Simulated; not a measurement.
# DyAs3, PBE: a self-consistent calculation at fixed positions

Program: an electronic-structure code (development build), plane waves with its own PAW datasets. The cell is a known structure type with other elements put in, at an estimated volume. It was generated, and needn't be a real material.

## Input

Lengths are in Å, energies in eV and positions fractional. Keys for the starting density, mixing and convergence are left out.

```yaml
crystal:
  lattice:
    - [4.40195167, 0.0, 0.0]
    - [0.0, 4.40195167, 0.0]
    - [0.0, 0.0, 4.40195167]
  atoms:
    - { symbol: Dy, position: [0.0, 0.0, 0.0] }
    - { symbol: As, position: [0.0, 0.5, 0.5] }
    - { symbol: As, position: [0.5, 0.0, 0.5] }
    - { symbol: As, position: [0.5, 0.5, 0.0] }
kpoints:
  mp_grid: { grid: [4, 4, 4], shift: [0.0, 0.0, 0.0] }
magnetization:
  spin_polarized: false
scf:
  occupations: { method: fermi_dirac }
  lower_state_search: "off"
hamiltonian:
  pseudopotentials: { kind: paw }
  xc: pbe
basis:
  ecutwfc: 420
```

## Result

- Free energy: -25172.5566 eV per cell, -6293.1391 eV per atom (its zero depends on the PAW datasets)
- Energy extrapolated to zero smearing: -25172.1948 eV per cell
- Valence electrons: 65
- k-points at the start of the run: 10
- Spin: not polarised

Electrons near each atom are the smooth valence density's integral over a sphere (radii in Å: Dy 1.40, As 1.40). The spheres may overlap, only waves up to 11 Å⁻¹ are summed, and the values aren't ionic charges.

| Atom | Electrons |
|---|---|
| Dy 1 | 17.96 |
| As 2 | 13.89 |
| As 3 | 13.89 |
| As 4 | 13.89 |

Long-wave Fourier components of the smooth valence density, as its integral over the cell times exp(-iG·r), in electrons:

| h k l | d, Å | Re | Im |
|---|---|---|---|
| 0 0 1 | 4.402 | 3.50 | 0.00 |
| 0 1 0 | 4.402 | 3.50 | 0.00 |
| 1 0 0 | 4.402 | 3.50 | 0.00 |
| 0 1 1 | 3.113 | 2.68 | 0.00 |
| 0 1 -1 | 3.113 | 2.68 | 0.00 |
| 1 0 1 | 3.113 | 2.68 | 0.00 |
| 1 0 -1 | 3.113 | 2.68 | 0.00 |
| 1 1 0 | 3.113 | 2.68 | 0.00 |
| 1 -1 0 | 3.113 | 2.68 | 0.00 |
| 1 1 1 | 2.542 | 37.7 | 0.00 |
| 1 1 -1 | 2.542 | 37.7 | 0.00 |
| 1 -1 1 | 2.542 | 37.7 | 0.00 |
| 1 -1 -1 | 2.542 | 37.7 | 0.00 |
| 0 0 2 | 2.201 | 33.1 | 0.00 |

This state isn't known to be the ground state.
